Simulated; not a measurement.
# SeRu3O6, PBE: a self-consistent calculation at fixed positions

Program: an electronic-structure code (development build), plane waves with its own PAW datasets. The cell is a known structure type with other elements put in, at an estimated volume. It was generated, and needn't be a real material.

## Input

Lengths are in Å, energies in eV and positions fractional. Keys for the starting density, mixing and convergence are left out.

```yaml
crystal:
  lattice:
    - [2.558726, 4.43184, 0.0]
    - [-2.558726, 4.43184, 0.0]
    - [-2.558726, 1.477277, 4.596862]
  atoms:
    - { symbol: Se, position: [0.70847, 0.58306, 0.12551] }
    - { symbol: Ru, position: [0.50655, 0.9869, 0.51975] }
    - { symbol: Ru, position: [0.2144, 0.5712, 0.6432] }
    - { symbol: Ru, position: [0.01272, 0.97456, 0.03806] }
    - { symbol: O, position: [0.9143, 0.4711, 0.8535] }
    - { symbol: O, position: [0.6146, 0.0608, 0.8535] }
    - { symbol: O, position: [0.3246, 0.7611, 0.8535] }
    - { symbol: O, position: [0.4383, 0.7511, 0.3359] }
    - { symbol: O, position: [0.8106, 0.1024, 0.3359] }
    - { symbol: O, position: [0.087, 0.4747, 0.3359] }
kpoints:
  mp_grid: { grid: [4, 5, 4], shift: [0.5, 0.5, 0.0] }
magnetization:
  spin_polarized: false
scf:
  occupations: { method: fermi_dirac }
  lower_state_search: "off"
hamiltonian:
  pseudopotentials: { kind: paw }
  xc: pbe
basis:
  ecutwfc: 420
```

## Result

- Free energy: -26498.3004 eV per cell, -2649.8300 eV per atom (its zero depends on the PAW datasets)
- Energy extrapolated to zero smearing: -26498.1823 eV per cell
- Valence electrons: 100
- k-points at the start of the run: 40
- Spin: not polarised

Electrons near each atom are the smooth valence density's integral over a sphere (radii in Å: Se 1.40, Ru 1.40, O 0.95). The spheres may overlap, only waves up to 11 Å⁻¹ are summed, and the values aren't ionic charges.

| Atom | Electrons |
|---|---|
| Se 1 | 16.04 |
| Ru 2 | 15.43 |
| Ru 3 | 15.40 |
| Ru 4 | 15.58 |
| O 5 | 5.74 |
| O 6 | 5.74 |
| O 7 | 5.74 |
| O 8 | 5.73 |
| O 9 | 5.73 |
| O 10 | 5.73 |

Long-wave Fourier components of the smooth valence density, as its integral over the cell times exp(-iG·r), in electrons:

| h k l | d, Å | Re | Im |
|---|---|---|---|
| 0 0 1 | 4.597 | 2.51 | -1.75 |
| 1 0 0 | 4.219 | -0.83 | 1.49 |
| 0 1 1 | 4.219 | -0.82 | 1.51 |
| 1 1 0 | 4.219 | -0.83 | -1.49 |
| 1 0 -1 | 3.728 | 1.07 | 16.9 |
| 0 1 0 | 3.728 | 1.07 | 16.9 |
| 1 1 1 | 3.728 | 1.07 | -16.9 |
| 1 1 -1 | 2.721 | 25.1 | -9.69 |
| 0 1 2 | 2.721 | 25.1 | 9.69 |
| 1 0 1 | 2.721 | 25.1 | 9.69 |
| 1 -1 -1 | 2.559 | 23.0 | -0.23 |
| 1 2 1 | 2.559 | 23.0 | -0.25 |
| 2 1 0 | 2.559 | 23.0 | 0.24 |
| 0 1 -1 | 2.342 | -1.54 | 2.14 |

This state isn't known to be the ground state.
